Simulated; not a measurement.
# Fe2Ge2La, r2SCAN: a self-consistent calculation at fixed positions

Program: an electronic-structure code (development build), plane waves with its own PAW datasets. The cell is a crystal's, with a point defect. It was generated, and needn't be a real material.

## Input

Lengths are in Å, energies in eV and positions fractional. Keys for the starting density, mixing and convergence are left out.

```yaml
crystal:
  lattice:
    - [2.235961, 3.613266, -0.044234]
    - [-2.117082, 3.544631, -0.030393]
    - [-0.02259, -0.070319, 6.97444]
  atoms:
    - { symbol: Fe, position: [0.338741, 0.314615, 0.278856] }
    - { symbol: Ge, position: [0.679217, 0.666856, 0.744803] }
    - { symbol: Fe, position: [0.308427, 0.369645, 0.643629] }
    - { symbol: Ge, position: [0.700674, 0.638326, 0.350223] }
    - { symbol: La, position: [0.976218, 0.008222, 0.991446] }
kpoints:
  mp_grid: { grid: [5, 5, 3], shift: [0.0, 0.5, 0.5] }
magnetization:
  spin_polarized: false
scf:
  occupations: { method: gaussian, width: 0.0344 }
  lower_state_search: "off"
hamiltonian:
  pseudopotentials: { kind: paw }
  xc: r2scan
basis:
  ecutwfc: 500
```

## Result

- Free energy: -23839.3408 eV per cell, -4767.8682 eV per atom (its zero depends on the PAW datasets)
- Energy extrapolated to zero smearing: -23839.3380 eV per cell
- Valence electrons: 71
- k-points at the start of the run: 38
- Spin: not polarised

Electrons near each atom are the smooth valence density's integral over a sphere (radii in Å: Fe 1.40, Ge 1.40, La 1.40). The spheres may overlap, only waves up to 11 Å⁻¹ are summed, and the values aren't ionic charges.

| Atom | Electrons |
|---|---|
| Fe 1 | 15.60 |
| Ge 2 | 13.14 |
| Fe 3 | 15.43 |
| Ge 4 | 12.92 |
| La 5 | 8.21 |

Long-wave Fourier components of the smooth valence density, as its integral over the cell times exp(-iG·r), in electrons:

| h k l | d, Å | Re | Im |
|---|---|---|---|
| 0 0 1 | 6.973 | -11.1 | 0.00 |
| 1 0 0 | 3.772 | -13.9 | -1.84 |
| 0 1 0 | 3.666 | -20.6 | -3.67 |
| 1 1 0 | 3.577 | -19.1 | 4.37 |
| 0 0 2 | 3.487 | -23.3 | 2.28 |
| 1 0 -1 | 3.340 | 13.1 | 2.26 |
| 1 0 1 | 3.296 | 7.64 | 4.74 |
| 0 1 -1 | 3.252 | 20.9 | 3.62 |
| 0 1 1 | 3.237 | 7.80 | 1.01 |
| 1 1 -1 | 3.209 | 9.49 | -4.08 |
| 1 1 1 | 3.157 | 14.5 | -1.23 |
| 1 0 -2 | 2.581 | 27.4 | 0.73 |
| 1 0 2 | 2.540 | -0.27 | 0.06 |
| 0 1 -2 | 2.533 | 24.2 | 0.22 |

This state isn't known to be the ground state.
